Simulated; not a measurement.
# Ag3BO3, LDA with spin-orbit coupling: a self-consistent calculation at fixed positions

Program: an electronic-structure code (development build), plane waves with its own PAW datasets. The cell is a known structure type with other elements put in, at an estimated volume, with no exact symmetry. It was generated, and needn't be a real material.

## Input

Lengths are in Å, energies in eV and positions fractional. Keys for the starting density, mixing and convergence are left out.

```yaml
crystal:
  lattice:
    - [4.90606905, 2.80929726, 1.12582881]
    - [-4.9165224, 2.82930437, 1.12101937]
    - [0.01210024, -5.63532288, 1.11513203]
  atoms:
    - { symbol: Ag, position: [0.491864, 0.504159, 0.993484] }
    - { symbol: Ag, position: [9.4e-05, 0.500992, 0.499994] }
    - { symbol: Ag, position: [0.517142, 0.010796, 0.5171] }
    - { symbol: B, position: [0.007005, 0.009077, 0.006961] }
    - { symbol: O, position: [0.863931, 0.13274, 4.2e-05] }
    - { symbol: O, position: [0.00239, 0.855788, 0.134027] }
    - { symbol: O, position: [0.128966, 0.995494, 0.858078] }
kpoints:
  mp_grid: { grid: [6, 6, 6], shift: [0.0, 0.0, 0.5] }
magnetization:
  noncollinear: true
  spin_orbit: true
scf:
  occupations: { method: fermi_dirac, width: 0.0852 }
hamiltonian:
  pseudopotentials: { kind: paw_fr }
  xc: lda
basis:
  ecutwfc: 420
```

## Result

- Free energy: -24194.6664 eV per cell, -3456.3809 eV per atom (its zero depends on the PAW datasets)
- Energy extrapolated to zero smearing: -24194.6577 eV per cell
- Valence electrons: 78
- k-points at the start of the run: 108
- Spin: spinor wavefunctions, with every site's spin moment under 0.01 μB

Electrons near each atom are the smooth valence density's integral over a sphere (radii in Å: Ag 1.40, B 1.15, O 0.95). The spheres may overlap, only waves up to 11 Å⁻¹ are summed, and the values aren't ionic charges.

| Atom | Electrons |
|---|---|
| Ag 1 | 18.02 |
| Ag 2 | 18.04 |
| Ag 3 | 18.06 |
| B 4 | 5.89 |
| O 5 | 5.88 |
| O 6 | 5.80 |
| O 7 | 5.85 |

Long-wave Fourier components of the smooth valence density, as its integral over the cell times exp(-iG·r), in electrons:

| h k l | d, Å | Re | Im |
|---|---|---|---|
| 1 -1 0 | 4.911 | -7.78 | -1.12 |
| 0 1 -1 | 4.897 | -7.77 | -2.44 |
| 1 0 -1 | 4.880 | -7.50 | 2.50 |
| 1 0 0 | 3.127 | -0.87 | 0.73 |
| 0 1 0 | 3.127 | -1.25 | -0.18 |
| 0 0 1 | 3.122 | -1.13 | 2.02 |
| 1 -2 1 | 2.836 | -14.0 | -2.16 |
| 2 -1 -1 | 2.826 | -13.7 | -0.92 |
| 1 1 -2 | 2.818 | -13.9 | -1.05 |
| 1 -1 1 | 2.638 | 37.7 | -0.03 |
| 1 1 -1 | 2.634 | 38.0 | -1.04 |
| 1 -1 -1 | 2.632 | 38.0 | 0.99 |
| 2 -2 0 | 2.456 | 27.5 | -7.44 |
| 0 2 -2 | 2.449 | 28.1 | -9.63 |

This state isn't known to be the ground state.
